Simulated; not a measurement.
# Au2SiGaGd, PBE: a self-consistent calculation at fixed positions

Program: an electronic-structure code (development build), plane waves with its own PAW datasets. The cell is a crystal's, with a point defect. It was generated, and needn't be a real material.

## Input

Lengths are in Å, energies in eV and positions fractional. Keys for the starting density, mixing and convergence are left out.

```yaml
crystal:
  lattice:
    - [-0.001393, 4.301405, -0.014885]
    - [4.278102, -0.001393, -0.013443]
    - [2.154264, 2.167624, -5.120222]
  atoms:
    - { symbol: Au, position: [0.76933, 0.244882, 0.486727] }
    - { symbol: Au, position: [0.223761, 0.754727, 0.499848] }
    - { symbol: Si, position: [0.367877, 0.386632, 0.246954] }
    - { symbol: Ga, position: [0.651618, 0.613695, 0.742881] }
    - { symbol: Gd, position: [0.989956, 0.017441, 0.020814] }
kpoints:
  mp_grid: { grid: [5, 5, 4], shift: [0.0, 0.0, 0.5] }
magnetization:
  spin_polarized: false
scf:
  occupations: { method: fermi_dirac }
  lower_state_search: "off"
hamiltonian:
  pseudopotentials: { kind: paw }
  xc: pbe
basis:
  ecutwfc: 420
```

## Result

- Free energy: -40044.9641 eV per cell, -8008.9928 eV per atom (its zero depends on the PAW datasets)
- Energy extrapolated to zero smearing: -40044.5174 eV per cell
- Valence electrons: 73
- k-points at the start of the run: 50
- Spin: not polarised

Electrons near each atom are the smooth valence density's integral over a sphere (radii in Å: Au 1.40, Si 1.40, Ga 1.40, Gd 1.40). The spheres may overlap, only waves up to 11 Å⁻¹ are summed, and the values aren't ionic charges.

| Atom | Electrons |
|---|---|
| Au 1 | 18.14 |
| Au 2 | 18.15 |
| Si 3 | 3.64 |
| Ga 4 | 12.53 |
| Gd 5 | 15.82 |

Long-wave Fourier components of the smooth valence density, as its integral over the cell times exp(-iG·r), in electrons:

| h k l | d, Å | Re | Im |
|---|---|---|---|
| 0 0 1 | 5.106 | -17.8 | 5.40 |
| 1 0 1 | 3.974 | 0.27 | -6.15 |
| 0 1 1 | 3.955 | 2.65 | -9.84 |
| 1 0 0 | 3.954 | 9.53 | 7.91 |
| 0 1 0 | 3.937 | 4.29 | 4.10 |
| 1 -1 0 | 3.034 | -2.89 | -0.69 |
| 1 1 1 | 3.032 | -2.89 | -3.91 |
| 1 0 2 | 2.678 | 16.5 | -7.65 |
| 0 1 2 | 2.672 | 18.5 | -7.71 |
| 1 0 -1 | 2.660 | 13.0 | 6.00 |
| 0 1 -1 | 2.655 | 15.9 | 5.79 |
| 1 1 2 | 2.618 | 29.2 | 7.12 |
| 1 -1 1 | 2.609 | 31.0 | 9.22 |
| 1 -1 -1 | 2.608 | 26.2 | -5.05 |

This state isn't known to be the ground state.
